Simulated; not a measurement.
# TaS2Pb, r2SCAN50: a self-consistent calculation at fixed positions

Program: an electronic-structure code (development build), plane waves with its own PAW datasets. The cell is a known structure type with other elements put in, at an estimated volume. It was generated, and needn't be a real material.

## Input

Lengths are in Å, energies in eV and positions fractional. Keys for the starting density, mixing and convergence are left out.

```yaml
crystal:
  lattice:
    - [3.334101, 0.0, 0.0]
    - [-1.667051, 2.887419, 0.0]
    - [0.0, 0.0, 9.062165]
  atoms:
    - { symbol: Ta, position: [0.3333, 0.6667, 0.5] }
    - { symbol: S, position: [0.0, 0.0, 0.31] }
    - { symbol: S, position: [0.0, 0.0, 0.69] }
    - { symbol: Pb, position: [0.0, 0.0, 0.0] }
kpoints:
  mp_grid: { grid: [4, 4, 1], shift: [0, 0, 0] }
magnetization:
  spin_polarized: false
scf:
  occupations: { method: fermi_dirac, width: 0.0538 }
hamiltonian:
  pseudopotentials: { kind: paw }
  xc: r2scan50
basis:
  ecutwfc: 500
```

## Result

The hybrid ran on the mesh above. Its free energy and density were then corrected to a 6×6×2 mesh, by adding the change that an r2SCAN run showed between the two meshes.

- Free energy: -23665.9507 eV per cell, -5916.4877 eV per atom (its zero depends on the PAW datasets)
- Valence electrons: 39
- k-points at the start of the run: 7
- Spin: not polarised

Electrons near each atom are the smooth valence density's integral over a sphere (radii in Å: Ta 1.40, S 1.32, Pb 1.40). The spheres may overlap, only waves up to 11 Å⁻¹ are summed, and the values aren't ionic charges.

| Atom | Electrons |
|---|---|
| Ta 1 | 10.94 |
| S 2 | 5.45 |
| S 3 | 5.45 |
| Pb 4 | 11.95 |

Long-wave Fourier components of the smooth valence density, as the integral over the cell of the density times exp(-iG·r), in electrons:

| h k l | d, Å | Re | Im |
|---|---|---|---|
| 0 0 1 | 9.062 | -3.09 | 0.00 |
| 0 0 2 | 4.531 | 13.3 | 0.00 |
| 0 0 3 | 3.021 | 6.04 | 0.00 |
| 0 1 0 | 2.887 | 8.94 | 5.27 |
| 1 0 0 | 2.887 | 8.94 | -5.27 |
| 1 -1 0 | 2.887 | 8.93 | 5.27 |
| 0 1 1 | 2.751 | 8.01 | -4.92 |
| 0 1 -1 | 2.751 | 8.01 | -4.92 |
| 1 0 1 | 2.751 | 8.01 | 4.92 |
| 1 0 -1 | 2.751 | 8.01 | 4.92 |
| 1 -1 1 | 2.751 | 8.02 | -4.91 |
| 1 -1 -1 | 2.751 | 8.02 | -4.91 |
| 0 1 2 | 2.435 | 1.04 | 4.10 |
| 0 1 -2 | 2.435 | 1.04 | 4.10 |

This state isn't known to be the ground state.
